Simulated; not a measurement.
# BGe2Ni2, PBE0: a self-consistent calculation at fixed positions

Program: an electronic-structure code (development build), plane waves with its own PAW datasets. The cell is a known structure type with other elements put in, then strained and with its atoms displaced. It was generated, and needn't be a real material.

## Input

Lengths are in Å, energies in eV and positions fractional. Keys for the starting density, mixing and convergence are left out.

```yaml
crystal:
  lattice:
    - [0.11257, 3.525749, -0.075253]
    - [3.595602, 0.11257, 0.013259]
    - [1.837249, 1.914715, -4.661641]
  atoms:
    - { symbol: B, position: [0.021612, 0.993843, 0.992519], spin: 0.0 }
    - { symbol: Ge, position: [0.362859, 0.393606, 0.242264], spin: 0.0 }
    - { symbol: Ge, position: [0.65308, 0.628878, 0.749593], spin: 0.0 }
    - { symbol: Ni, position: [0.787289, 0.270481, 0.505525], spin: 2.0 }
    - { symbol: Ni, position: [0.227521, 0.73163, 0.535747], spin: 2.0 }
kpoints:
  mp_grid: { grid: [3, 3, 2], shift: [0, 0, 0] }
magnetization:
  spin_polarized: true
scf:
  occupations: { method: fermi_dirac }
hamiltonian:
  pseudopotentials: { kind: paw }
  xc: pbe0
basis:
  ecutwfc: 420
```

## Result

The hybrid ran on the mesh above. Its free energy and density were then corrected to a 6×5×4 mesh, by adding the change that a PBE run showed between the two meshes.

- Free energy: -20416.5705 eV per cell, -4083.3141 eV per atom (its zero depends on the PAW datasets)
- Valence electrons: 67
- k-points at the start of the run: 10
- Spin: collinear
- Total spin moment of the cell: about 0.1 μB

Electrons near each atom are the smooth valence density's integral over a sphere (radii in Å: B 1.15, Ge 1.40, Ni 1.38). The spheres may overlap, only waves up to 11 Å⁻¹ are summed, and the values aren't ionic charges. The spin moments are the program's own, from other spheres that don't overlap.

| Atom | Electrons | Spin moment, μB |
|---|---|---|
| B 1 | 2.21 | 0.04 |
| Ge 2 | 13.91 | 0.00 |
| Ge 3 | 14.53 | 0.00 |
| Ni 4 | 18.91 | 0.03 |
| Ni 5 | 18.92 | 0.02 |

Long-wave Fourier components of the smooth valence density, as its integral over the cell times exp(-iG·r), in electrons:

| h k l | d, Å | Re | Im |
|---|---|---|---|
| 0 0 1 | 4.627 | -28.8 | 4.21 |
| 0 1 0 | 3.358 | -17.2 | 1.16 |
| 0 1 1 | 3.337 | -11.9 | 0.62 |
| 1 0 1 | 3.336 | -17.7 | 0.73 |
| 1 0 0 | 3.243 | -5.56 | 0.20 |
| 1 1 1 | 2.596 | -5.93 | 2.79 |
| 1 -1 0 | 2.437 | -6.83 | 1.18 |
| 1 0 2 | 2.370 | 10.2 | -0.03 |
| 0 1 -1 | 2.351 | 16.6 | -0.39 |
| 0 1 2 | 2.329 | 13.8 | -0.59 |
| 0 0 2 | 2.314 | 6.83 | -6.75 |
| 1 1 2 | 2.288 | 24.7 | -7.31 |
| 1 0 -1 | 2.272 | 6.51 | -1.57 |
| 1 1 0 | 2.241 | 21.2 | -1.07 |

This state isn't known to be the ground state.
